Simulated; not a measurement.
# Cr4O6, PBE0: a self-consistent calculation at fixed positions

Program: an electronic-structure code (development build), plane waves with its own PAW datasets. The cell is strained, with displaced atoms. It was generated, and needn't be a real material.

## Input

Lengths are in Å, energies in eV and positions fractional. Keys for the starting density, mixing and convergence are left out.

```yaml
crystal:
  lattice:
    - [5.5598012, -0.05901016, 0.08938086]
    - [3.14062862, 4.45540156, 0.08210513]
    - [3.2395267, 1.63122499, 4.15128779]
  atoms:
    - { symbol: Cr, position: [0.11943363, 0.10763457, 0.06549337] }
    - { symbol: Cr, position: [0.43092424, 0.42609838, 0.34884861] }
    - { symbol: Cr, position: [0.90226192, 0.88539473, 0.8905159] }
    - { symbol: Cr, position: [0.58198619, 0.59845237, 0.59604022] }
    - { symbol: O, position: [0.72012266, 0.79853756, 0.24415255] }
    - { symbol: O, position: [0.24305279, 0.70786219, 0.7941502] }
    - { symbol: O, position: [0.77528368, 0.22261917, 0.73457924] }
    - { symbol: O, position: [0.34669299, 0.17294905, 0.7229592] }
    - { symbol: O, position: [0.7354588, 0.30888618, 0.18437028] }
    - { symbol: O, position: [0.20264769, 0.72873093, 0.29870956] }
kpoints:
  mp_grid: { grid: [3, 3, 3], shift: [0, 0, 0] }
magnetization:
  spin_polarized: false
scf:
  occupations: { method: gaussian, width: 0.0676 }
hamiltonian:
  pseudopotentials: { kind: paw }
  xc: pbe0
basis:
  ecutwfc: 420
```

## Result

The hybrid ran on the mesh above. Its free energy and density were then corrected to a 4×4×5 mesh, by adding the change that a PBE run showed between the two meshes.

- Free energy: -16882.1689 eV per cell, -1688.2169 eV per atom (its zero depends on the PAW datasets)
- Valence electrons: 92
- k-points at the start of the run: 14
- Spin: not polarised

Electrons near each atom are the smooth valence density's integral over a sphere (radii in Å: Cr 1.40, O 0.95). The spheres may overlap, only waves up to 11 Å⁻¹ are summed, and the values aren't ionic charges.

| Atom | Electrons |
|---|---|
| Cr 1 | 17.06 |
| Cr 2 | 19.56 |
| Cr 3 | 19.14 |
| Cr 4 | 18.00 |
| O 5 | 6.51 |
| O 6 | 6.58 |
| O 7 | 6.46 |
| O 8 | 6.29 |
| O 9 | 6.80 |
| O 10 | 6.56 |

Long-wave Fourier components of the smooth valence density, as its integral over the cell times exp(-iG·r), in electrons:

| h k l | d, Å | Re | Im |
|---|---|---|---|
| 1 1 1 | 4.684 | -1.67 | -0.43 |
| 1 0 0 | 4.210 | -4.44 | 0.57 |
| 0 1 0 | 4.146 | -1.02 | 2.39 |
| 0 0 1 | 4.087 | 3.81 | 0.27 |
| 1 0 1 | 3.763 | 22.4 | 2.07 |
| 0 1 1 | 3.706 | 20.5 | 3.64 |
| 1 1 0 | 3.614 | 23.9 | 1.98 |
| 2 1 1 | 2.761 | -33.9 | 0.92 |
| 1 1 2 | 2.728 | -35.3 | -7.04 |
| 1 2 1 | 2.703 | -34.3 | -0.13 |
| 1 -1 0 | 2.560 | 23.8 | -2.85 |
| 1 0 -1 | 2.485 | 24.5 | -3.37 |
| 0 1 -1 | 2.475 | 23.1 | -8.48 |
| 2 1 2 | 2.396 | 0.55 | 1.31 |

This state isn't known to be the ground state.
